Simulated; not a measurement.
# Pr2Co2SnC, PBE: a self-consistent calculation at fixed positions

Program: an electronic-structure code (development build), plane waves with its own PAW datasets. The cell is a known structure type with other elements put in, then strained and with its atoms displaced. It was generated, and needn't be a real material.

## Input

Lengths are in Å, energies in eV and positions fractional. Keys for the starting density, mixing and convergence are left out.

```yaml
crystal:
  lattice:
    - [-2.012208, 3.068276, 4.529098]
    - [4.026954, 0.001001, 0.000451]
    - [2.013734, 3.053282, -4.518233]
  atoms:
    - { symbol: Pr, position: [0.309833, 0.805167, 0.706884] }
    - { symbol: Pr, position: [0.698522, 0.200859, 0.324082] }
    - { symbol: Co, position: [0.807208, 0.50997, 0.799985] }
    - { symbol: Co, position: [0.223472, 0.499051, 0.22254] }
    - { symbol: Sn, position: [0.978584, 0.99, 0.000823] }
    - { symbol: C, position: [0.486893, 0.480386, 0.485363] }
kpoints:
  mp_grid: { grid: [4, 5, 4], shift: [0.5, 0.5, 0.0] }
magnetization:
  spin_polarized: false
scf:
  occupations: { method: fermi_dirac }
  lower_state_search: "off"
hamiltonian:
  pseudopotentials: { kind: paw }
  xc: pbe
basis:
  ecutwfc: 420
```

## Result

- Free energy: -30396.8039 eV per cell, -5066.1340 eV per atom (its zero depends on the PAW datasets)
- Energy extrapolated to zero smearing: -30396.3354 eV per cell
- Valence electrons: 78
- k-points at the start of the run: 40
- Spin: not polarised

Electrons near each atom are the smooth valence density's integral over a sphere (radii in Å: Pr 1.40, Co 1.39, Sn 1.40, C 1.06). The spheres may overlap, only waves up to 11 Å⁻¹ are summed, and the values aren't ionic charges.

| Atom | Electrons |
|---|---|
| Pr 1 | 10.43 |
| Pr 2 | 10.46 |
| Co 3 | 17.25 |
| Co 4 | 17.62 |
| Sn 5 | 12.73 |
| C 6 | 4.09 |

Long-wave Fourier components of the smooth valence density, as its integral over the cell times exp(-iG·r), in electrons:

| h k l | d, Å | Re | Im |
|---|---|---|---|
| 1 0 0 | 5.079 | 9.34 | 0.68 |
| 0 0 1 | 5.062 | 8.57 | -0.23 |
| 1 0 -1 | 4.524 | 30.5 | -0.23 |
| 0 1 0 | 3.679 | -16.4 | 0.97 |
| 1 -1 -1 | 3.679 | -15.6 | 1.56 |
| 0 1 1 | 3.365 | -8.66 | 3.34 |
| 1 -1 0 | 3.364 | -7.44 | 1.04 |
| 1 0 1 | 3.061 | 0.03 | 3.85 |
| 2 0 -1 | 2.709 | 20.0 | 1.41 |
| 1 1 0 | 2.703 | 9.81 | 2.41 |
| 1 0 -2 | 2.702 | 18.8 | 2.91 |
| 2 -1 -1 | 2.701 | 10.5 | 2.43 |
| 1 -1 -2 | 2.697 | 10.1 | 0.98 |
| 0 1 -1 | 2.697 | 11.8 | 0.95 |

This state isn't known to be the ground state.
